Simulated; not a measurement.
# Se8Cu4Nd4, PBE: a self-consistent calculation at fixed positions

Program: an electronic-structure code (development build), plane waves with its own PAW datasets. The cell is disordered. It was generated, and needn't be a real material.

## Input

Lengths are in Å, energies in eV and positions fractional. Keys for the starting density, mixing and convergence are left out.

```yaml
crystal:
  lattice:
    - [6.490663, -0.121402, 0.85143]
    - [-0.279164, 6.827185, 0.786532]
    - [-1.393878, -0.389441, 7.694133]
  atoms:
    - { symbol: Se, position: [0.809497, 0.963916, 0.156607] }
    - { symbol: Se, position: [0.915701, 0.395595, 0.641141] }
    - { symbol: Se, position: [0.369982, 0.461732, 0.764976] }
    - { symbol: Se, position: [0.709514, 0.252681, 0.973713] }
    - { symbol: Cu, position: [0.118677, 0.763186, 0.576078] }
    - { symbol: Cu, position: [0.849114, 0.468745, 0.322679] }
    - { symbol: Cu, position: [0.584637, 0.188115, 0.670706] }
    - { symbol: Cu, position: [0.702038, 0.830131, 0.547619] }
    - { symbol: Nd, position: [0.324948, 0.94222, 0.922198] }
    - { symbol: Nd, position: [0.366903, 0.057373, 0.349089] }
    - { symbol: Nd, position: [0.434081, 0.507364, 0.140418] }
    - { symbol: Nd, position: [0.857339, 0.663951, 0.909985] }
    - { symbol: Se, position: [0.094254, 0.743419, 0.231226] }
    - { symbol: Se, position: [0.938795, 0.047561, 0.731436] }
    - { symbol: Se, position: [0.082938, 0.29664, 0.925357] }
    - { symbol: Se, position: [0.930762, 0.119115, 0.418836] }
kpoints:
  mp_grid: { grid: [3, 3, 3], shift: [0.0, 0.5, 0.0] }
magnetization:
  spin_polarized: false
scf:
  occupations: { method: fermi_dirac }
  lower_state_search: "off"
hamiltonian:
  pseudopotentials: { kind: paw }
  xc: pbe
basis:
  ecutwfc: 420
```

## Result

- Free energy: -99570.4985 eV per cell, -6223.1562 eV per atom (its zero depends on the PAW datasets)
- Energy extrapolated to zero smearing: -99569.2774 eV per cell
- Valence electrons: 260
- k-points at the start of the run: 14
- Spin: not polarised

Electrons near each atom are the smooth valence density's integral over a sphere (radii in Å: Se 1.40, Cu 1.40, Nd 1.40). The spheres may overlap, only waves up to 11 Å⁻¹ are summed, and the values aren't ionic charges.

| Atom | Electrons |
|---|---|
| Se 1 | 15.16 |
| Se 2 | 15.26 |
| Se 3 | 14.98 |
| Se 4 | 15.24 |
| Cu 5 | 18.25 |
| Cu 6 | 18.40 |
| Cu 7 | 18.56 |
| Cu 8 | 18.27 |
| Nd 9 | 11.58 |
| Nd 10 | 11.58 |
| Nd 11 | 11.59 |
| Nd 12 | 11.63 |
| Se 13 | 15.23 |
| Se 14 | 15.39 |
| Se 15 | 15.31 |
| Se 16 | 15.22 |

Long-wave Fourier components of the smooth valence density, as its integral over the cell times exp(-iG·r), in electrons:

| h k l | d, Å | Re | Im |
|---|---|---|---|
| 0 0 1 | 7.802 | -13.1 | 22.3 |
| 0 1 0 | 6.855 | 11.6 | -13.2 |
| 1 0 0 | 6.535 | 42.1 | 34.5 |
| 0 1 1 | 5.333 | 8.93 | -16.1 |
| 1 0 -1 | 5.124 | -15.9 | -5.11 |
| 0 1 -1 | 4.984 | -37.1 | -15.4 |
| 1 0 1 | 4.902 | -11.3 | -20.8 |
| 1 -1 0 | 4.829 | -20.0 | -4.24 |
| 1 1 0 | 4.637 | 20.9 | 21.5 |
| 1 -1 -1 | 4.264 | 23.1 | 3.24 |
| 1 1 1 | 4.011 | -5.72 | 1.50 |
| 1 -1 1 | 3.964 | -1.51 | 7.73 |
| 1 1 -1 | 3.961 | 16.5 | -3.75 |
| 0 0 2 | 3.901 | -10.0 | -11.1 |

This state isn't known to be the ground state.
